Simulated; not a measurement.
# KRu2Se2, PBE: a self-consistent calculation at fixed positions

Program: an electronic-structure code (development build), plane waves with its own PAW datasets. The cell is a known structure type with other elements put in, then strained and with its atoms displaced. It was generated, and needn't be a real material.

## Input

Lengths are in Å, energies in eV and positions fractional. Keys for the starting density, mixing and convergence are left out.

```yaml
crystal:
  lattice:
    - [-2.905217, 2.959476, 0.085385]
    - [2.750256, 0.050819, 6.58869]
    - [2.800942, 2.855715, 0.000159]
  atoms:
    - { symbol: K, position: [0.500735, 0.000883, 0.492275] }
    - { symbol: Ru, position: [0.254688, 0.50635, 0.244984], spin: 2, spin_axis: [-0.39253, -0.52289, 0.75664] }
    - { symbol: Ru, position: [0.727238, 0.50517, 0.753591], spin: 2, spin_axis: [0.54835, 0.1367, 0.825] }
    - { symbol: Se, position: [0.139501, 0.290897, 0.855131] }
    - { symbol: Se, position: [0.859903, 0.714277, 0.158123] }
kpoints:
  mp_grid: { grid: [5, 3, 5], shift: [0.0, 0.5, 0.5] }
magnetization:
  noncollinear: true
  spin_orbit: false
scf:
  occupations: { method: gaussian, width: 0.0367 }
hamiltonian:
  pseudopotentials: { kind: paw }
  xc: pbe
basis:
  ecutwfc: 420
```

## Result

- Free energy: -24235.2922 eV per cell, -4847.0584 eV per atom (its zero depends on the PAW datasets)
- Energy extrapolated to zero smearing: -24235.2911 eV per cell
- Valence electrons: 73
- k-points at the start of the run: 38
- Spin: spinor wavefunctions, with every site's spin moment under 0.01 μB

Electrons near each atom are the smooth valence density's integral over a sphere (radii in Å: K 1.40, Ru 1.40, Se 1.40). The spheres may overlap, only waves up to 11 Å⁻¹ are summed, and the values aren't ionic charges.

| Atom | Electrons |
|---|---|
| K 1 | 7.82 |
| Ru 2 | 15.27 |
| Ru 3 | 15.28 |
| Se 4 | 15.27 |
| Se 5 | 15.33 |

Long-wave Fourier components of the smooth valence density, as its integral over the cell times exp(-iG·r), in electrons:

| h k l | d, Å | Re | Im |
|---|---|---|---|
| 0 1 0 | 6.627 | -27.9 | 1.11 |
| 1 0 0 | 4.003 | 7.87 | -0.05 |
| 1 -1 0 | 3.908 | 10.7 | 0.46 |
| 0 0 1 | 3.829 | 8.96 | -0.89 |
| 0 1 1 | 3.828 | 9.57 | -1.19 |
| 0 2 0 | 3.313 | 5.84 | -0.91 |
| 1 1 0 | 3.088 | -23.2 | 0.37 |
| 0 1 -1 | 2.966 | -25.5 | -0.21 |
| 0 2 1 | 2.964 | -23.6 | 1.20 |
| 1 -2 0 | 2.960 | -26.2 | -0.91 |
| 1 0 1 | 2.905 | 7.40 | -1.80 |
| 1 -1 -1 | 2.851 | 7.55 | -0.60 |
| 1 1 1 | 2.690 | 18.6 | 0.81 |
| 1 0 -1 | 2.647 | 16.3 | 0.43 |

This state isn't known to be the ground state.
